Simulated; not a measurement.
# K6B2P4, r2SCAN: a self-consistent calculation at fixed positions

Program: an electronic-structure code (development build), plane waves with its own PAW datasets. The cell is a slab in vacuum. It was generated, and needn't be a real material.

## Input

Lengths are in Å, energies in eV and positions fractional. Keys for the starting density, mixing and convergence are left out.

```yaml
crystal:
  lattice:
    - [9.154482, 0.0, 0.0]
    - [1.727554, 6.258504, 0.0]
    - [0.0, 0.0, 21.42045337]
  atoms:
    - { symbol: K, position: [0.543871, 0.164471, 0.4230962] }
    - { symbol: K, position: [0.143676, 0.732432, 0.59366952] }
    - { symbol: K, position: [0.619791, 0.844758, 0.57306986] }
    - { symbol: K, position: [0.040967, 0.274999, 0.396817] }
    - { symbol: B, position: [0.808247, 0.72804, 0.42695327] }
    - { symbol: B, position: [0.403595, 0.269712, 0.56469493] }
    - { symbol: K, position: [0.885463, 0.321102, 0.5362939] }
    - { symbol: K, position: [0.314445, 0.667567, 0.45474967] }
    - { symbol: P, position: [0.672191, 0.60299, 0.40180601] }
    - { symbol: P, position: [0.926858, 0.837719, 0.46897463] }
    - { symbol: P, position: [0.516292, 0.413657, 0.603183] }
    - { symbol: P, position: [0.268849, 0.165219, 0.52574561] }
kpoints:
  mp_grid: { grid: [2, 3, 1], shift: [0.0, 0.0, 0.0] }
magnetization:
  spin_polarized: false
scf:
  occupations: { method: fermi_dirac }
  lower_state_search: "off"
hamiltonian:
  pseudopotentials: { kind: paw }
  xc: r2scan
efield:
  axis: 3
  dipole_correction: true
  amplitude: 0.283
basis:
  ecutwfc: 500
```

## Result

- Free energy: -12608.6231 eV per cell, -1050.7186 eV per atom (its zero depends on the PAW datasets)
- Energy extrapolated to zero smearing: -12608.6213 eV per cell
- Valence electrons: 80
- k-points at the start of the run: 4
- Spin: not polarised

Electrons near each atom are the smooth valence density's integral over a sphere (radii in Å: K 1.40, B 1.15, P 1.39). The spheres may overlap, only waves up to 11 Å⁻¹ are summed, and the values aren't ionic charges.

| Atom | Electrons |
|---|---|
| K 1 | 7.82 |
| K 2 | 7.81 |
| K 3 | 7.82 |
| K 4 | 7.81 |
| B 5 | 3.20 |
| B 6 | 3.08 |
| K 7 | 7.82 |
| K 8 | 7.82 |
| P 9 | 4.69 |
| P 10 | 4.77 |
| P 11 | 4.63 |
| P 12 | 4.69 |

Long-wave Fourier components of the smooth valence density, as the integral over the cell of the density times exp(-iG·r), in electrons:

| h k l | d, Å | Re | Im |
|---|---|---|---|
| 0 0 1 | 21.421 | -70.4 | -1.39 |
| 0 0 2 | 10.710 | 45.7 | 1.94 |
| 1 0 0 | 8.825 | -2.77 | 0.47 |
| 1 0 1 | 8.159 | 4.96 | -2.72 |
| 1 0 -1 | 8.159 | -0.67 | 2.40 |
| 0 0 3 | 7.140 | -15.8 | -1.35 |
| 1 0 2 | 6.811 | -4.38 | 2.79 |
| 1 0 -2 | 6.811 | 3.21 | -3.85 |
| 0 1 0 | 6.258 | -4.28 | -0.11 |
| 0 1 1 | 6.007 | -1.37 | 0.32 |
| 0 1 -1 | 6.007 | 7.54 | -0.38 |
| 1 1 0 | 5.899 | -1.26 | 0.40 |
| 1 1 1 | 5.687 | -2.87 | 2.79 |
| 1 1 -1 | 5.687 | 5.23 | -3.86 |

This state isn't known to be the ground state.
